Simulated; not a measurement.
# SnH6K2O6, a composed functional: a self-consistent calculation at fixed positions

Program: an electronic-structure code (development build), plane waves with its own PAW datasets. The cell is a slab in vacuum. It was generated, and needn't be a real material.

## Input

Lengths are in Å, energies in eV and positions fractional. Keys for the starting density, mixing and convergence are left out.

```yaml
crystal:
  lattice:
    - [5.826956, 0.0, 0.0]
    - [2.049426, 5.551373, 0.0]
    - [0.0, 0.0, 18.233254]
  atoms:
    - { symbol: Sn, position: [0.13306, 0.131073, 0.142723] }
    - { symbol: H, position: [0.024735, 0.487744, 0.24685] }
    - { symbol: H, position: [0.550744, 0.997279, 0.213098] }
    - { symbol: H, position: [0.313955, 0.44008, 0.085664] }
    - { symbol: H, position: [0.236876, 0.79899, 0.039849] }
    - { symbol: H, position: [0.713122, 0.269665, 0.073749] }
    - { symbol: H, position: [0.952254, 0.837622, 0.201448] }
    - { symbol: K, position: [0.485079, 0.505935, 0.231385] }
    - { symbol: K, position: [0.763973, 0.776964, 0.064594] }
    - { symbol: O, position: [0.980312, 0.47262, 0.194806] }
    - { symbol: O, position: [0.390873, 0.013709, 0.228733] }
    - { symbol: O, position: [0.368205, 0.257491, 0.083697] }
    - { symbol: O, position: [0.276198, 0.802658, 0.092543] }
    - { symbol: O, position: [0.87572, 0.263212, 0.0542] }
    - { symbol: O, position: [0.882334, 0.015587, 0.207436] }
kpoints:
  mp_grid: { grid: [4, 3, 1], shift: [0.0, 0.0, 0.0] }
magnetization:
  spin_polarized: false
scf:
  occupations: { method: fermi_dirac }
  lower_state_search: "off"
hamiltonian:
  pseudopotentials: { kind: paw }
  xc:
    exchange: { pbe: { weight: 1.0, kappa: 0.837, mu: 0.1047 } }
    correlation: pbe
basis:
  ecutwfc: 420
```

## Result

- Free energy: -12382.5533 eV per cell, -825.5036 eV per atom (its zero depends on the PAW datasets)
- Energy extrapolated to zero smearing: -12382.5533 eV per cell
- Valence electrons: 74
- k-points at the start of the run: 7
- Spin: not polarised

Electrons near each atom are the smooth valence density's integral over a sphere (radii in Å: Sn 1.40, H 0.66, K 1.40, O 0.95). The spheres may overlap, only waves up to 11 Å⁻¹ are summed, and the values aren't ionic charges.

| Atom | Electrons |
|---|---|
| Sn 1 | 12.54 |
| H 2 | 0.98 |
| H 3 | 1.11 |
| H 4 | 0.94 |
| H 5 | 0.99 |
| H 6 | 0.98 |
| H 7 | 0.99 |
| K 8 | 7.80 |
| K 9 | 7.81 |
| O 10 | 5.78 |
| O 11 | 5.82 |
| O 12 | 5.77 |
| O 13 | 5.81 |
| O 14 | 5.74 |
| O 15 | 5.75 |

Long-wave Fourier components of the smooth valence density, as its integral over the cell times exp(-iG·r), in electrons:

| h k l | d, Å | Re | Im |
|---|---|---|---|
| 0 0 1 | 18.233 | 41.1 | -52.6 |
| 0 0 2 | 9.117 | -11.4 | -46.1 |
| 0 0 3 | 6.078 | -20.5 | -9.44 |
| 0 1 0 | 5.551 | 8.59 | -8.91 |
| 1 0 0 | 5.466 | 6.07 | -7.04 |
| 0 1 1 | 5.311 | -0.88 | -11.2 |
| 0 1 -1 | 5.311 | 12.8 | 0.91 |
| 1 0 1 | 5.236 | -0.96 | -6.34 |
| 1 0 -1 | 5.236 | 13.5 | 0.47 |
| 1 1 0 | 4.817 | -1.48 | -11.4 |
| 0 1 2 | 4.742 | -7.61 | -5.82 |
| 0 1 -2 | 4.742 | 6.84 | 10.3 |
| 1 0 2 | 4.688 | -5.80 | -3.61 |
| 1 0 -2 | 4.688 | 9.55 | 13.2 |

This state isn't known to be the ground state.
